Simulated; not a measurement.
# V8Ta4, a composed functional +U: a self-consistent calculation at fixed positions

Program: an electronic-structure code (development build), plane waves with its own PAW datasets. The cell is a known structure type with other elements put in, at an estimated volume. It was generated, and needn't be a real material.

## Input

Lengths are in Å, energies in eV and positions fractional. Keys for the starting density, mixing and convergence are left out.

```yaml
crystal:
  lattice:
    - [5.012294, 0.0, 0.0]
    - [-2.506147, 4.340779, 0.0]
    - [0.0, 0.0, 8.204897]
  atoms:
    - { symbol: V, position: [0.833, 0.666, 0.25] }
    - { symbol: V, position: [0.167, 0.833, 0.75] }
    - { symbol: V, position: [0.334, 0.167, 0.25] }
    - { symbol: V, position: [0.167, 0.334, 0.75] }
    - { symbol: V, position: [0.833, 0.167, 0.25] }
    - { symbol: V, position: [0.666, 0.833, 0.75] }
    - { symbol: Ta, position: [0.3333, 0.6667, 0.063] }
    - { symbol: Ta, position: [0.6666, 0.3333, 0.563] }
    - { symbol: Ta, position: [0.3333, 0.6667, 0.437] }
    - { symbol: Ta, position: [0.6667, 0.3334, 0.937] }
    - { symbol: V, position: [0.0, 0.0, 0.0] }
    - { symbol: V, position: [0.0, 0.0, 0.5] }
kpoints:
  mp_grid: { grid: [4, 4, 3], shift: [0.0, 0.0, 0.5] }
magnetization:
  spin_polarized: false
scf:
  occupations: { method: gaussian, width: 0.0705 }
  lower_state_search: "off"
hamiltonian:
  pseudopotentials: { kind: paw }
  xc: { exchange: r2scan, correlation: pbesol }
  hubbard:
    projectors: all-electron-ortho-atomic
    sites: [{ species: V, l: d, u_eff: 1.67 }]
basis:
  ecutwfc: 500
```

## Result

- Free energy: -63176.0192 eV per cell, -5264.6683 eV per atom (its zero depends on the PAW datasets)
- Energy extrapolated to zero smearing: -63176.0049 eV per cell
- Valence electrons: 156
- k-points at the start of the run: 17
- Spin: not polarised

Electrons near each atom are the smooth valence density's integral over a sphere (radii in Å: V 1.40, Ta 1.40). The spheres may overlap, only waves up to 11 Å⁻¹ are summed, and the values aren't ionic charges.

| Atom | Electrons |
|---|---|
| V 1 | 12.65 |
| V 2 | 12.65 |
| V 3 | 12.65 |
| V 4 | 12.65 |
| V 5 | 12.65 |
| V 6 | 12.65 |
| Ta 7 | 11.16 |
| Ta 8 | 11.16 |
| Ta 9 | 11.16 |
| Ta 10 | 11.16 |
| V 11 | 12.64 |
| V 12 | 12.64 |

Eigenvalues of the Hubbard occupation matrices (for one spin):

- V 1 3d: 0.35 0.36 0.41 0.41 0.48
- V 2 3d: 0.35 0.36 0.41 0.41 0.48
- V 3 3d: 0.35 0.36 0.41 0.41 0.48
- V 4 3d: 0.35 0.36 0.41 0.41 0.48
- V 5 3d: 0.35 0.36 0.41 0.41 0.48
- V 6 3d: 0.35 0.36 0.41 0.41 0.48
- V 11 3d: 0.34 0.34 0.37 0.47 0.47
- V 12 3d: 0.34 0.34 0.37 0.47 0.47

Long-wave Fourier components of the smooth valence density, as the integral over the cell of the density times exp(-iG·r), in electrons:

| h k l | d, Å | Re | Im |
|---|---|---|---|
| 0 1 0 | 4.341 | 12.5 | 0.00 |
| 1 0 0 | 4.341 | 12.5 | 0.00 |
| 1 -1 0 | 4.341 | 12.5 | -0.01 |
| 0 0 2 | 4.102 | -15.5 | 0.00 |
| 0 1 1 | 3.837 | -5.72 | 0.00 |
| 0 1 -1 | 3.837 | 5.71 | 0.00 |
| 1 0 1 | 3.837 | 5.72 | 0.00 |
| 1 0 -1 | 3.837 | -5.71 | 0.00 |
| 1 -1 1 | 3.837 | -5.71 | 0.00 |
| 1 -1 -1 | 3.837 | 5.71 | 0.00 |
| 0 1 2 | 2.982 | -0.73 | 0.00 |
| 0 1 -2 | 2.982 | -0.73 | 0.00 |
| 1 0 2 | 2.982 | -0.73 | 0.00 |
| 1 0 -2 | 2.982 | -0.73 | 0.00 |

This state isn't known to be the ground state.
